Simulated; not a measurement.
# NaO, r2SCAN: a self-consistent calculation at fixed positions

Program: an electronic-structure code (development build), plane waves with its own PAW datasets. The system is an isolated atom, molecule or cluster in a periodic box.

## Input

Lengths are in Å, energies in eV and positions fractional. Keys for the starting density, mixing and convergence are left out.

```yaml
crystal:
  lattice:
    - [9.983974, 0.0, 0.0]
    - [0.0, 10.151715, 0.0]
    - [0.0, 0.0, 11.399257]
  atoms:
    - { symbol: Na, position: [0.182714, 0.312884, 0.841899] }
    - { symbol: O, position: [0.031431, 0.404682, 0.722518] }
kpoints:
  mp_grid: { grid: [1, 1, 1], shift: [0.0, 0.0, 0.0] }
magnetization:
  spin_polarized: false
scf:
  occupations: { method: cold, width: 0.0945 }
  lower_state_search: "off"
hamiltonian:
  pseudopotentials: { kind: paw }
  xc: r2scan
basis:
  ecutwfc: 500
```

## Result

- Free energy: -2052.3745 eV per cell, -1026.1873 eV per atom (its zero depends on the PAW datasets)
- Energy extrapolated to zero smearing: -2052.3701 eV per cell
- Valence electrons: 15
- k-points at the start of the run: 1
- Spin: not polarised

Electrons near each atom are the smooth valence density's integral over a sphere (radii in Å: Na 1.40, O 0.95). The spheres may overlap, only waves up to 11 Å⁻¹ are summed, and the values aren't ionic charges.

| Atom | Electrons |
|---|---|
| Na 1 | 8.19 |
| O 2 | 5.31 |

Long-wave Fourier components of the smooth valence density, as its integral over the cell times exp(-iG·r), in electrons:

| h k l | d, Å | Re | Im |
|---|---|---|---|
| 0 0 1 | 11.399 | 3.27 | 13.3 |
| 0 1 0 | 10.152 | -8.49 | -11.1 |
| 1 0 0 | 9.984 | 9.70 | -8.61 |
| 0 1 1 | 7.581 | 8.86 | -11.1 |
| 0 1 -1 | 7.581 | -10.4 | 4.33 |
| 1 0 1 | 7.511 | 8.03 | 5.12 |
| 1 0 -1 | 7.511 | -6.55 | -12.5 |
| 1 1 0 | 7.118 | -13.6 | -2.66 |
| 1 -1 0 | 7.118 | 1.01 | 10.3 |
| 1 1 1 | 6.038 | -0.77 | -11.7 |
| 1 1 -1 | 6.038 | -5.79 | 12.3 |
| 1 -1 1 | 6.038 | -5.49 | 2.67 |
| 1 -1 -1 | 6.038 | 12.6 | 2.08 |
| 0 0 2 | 5.700 | -8.77 | 5.06 |

This state isn't known to be the ground state.
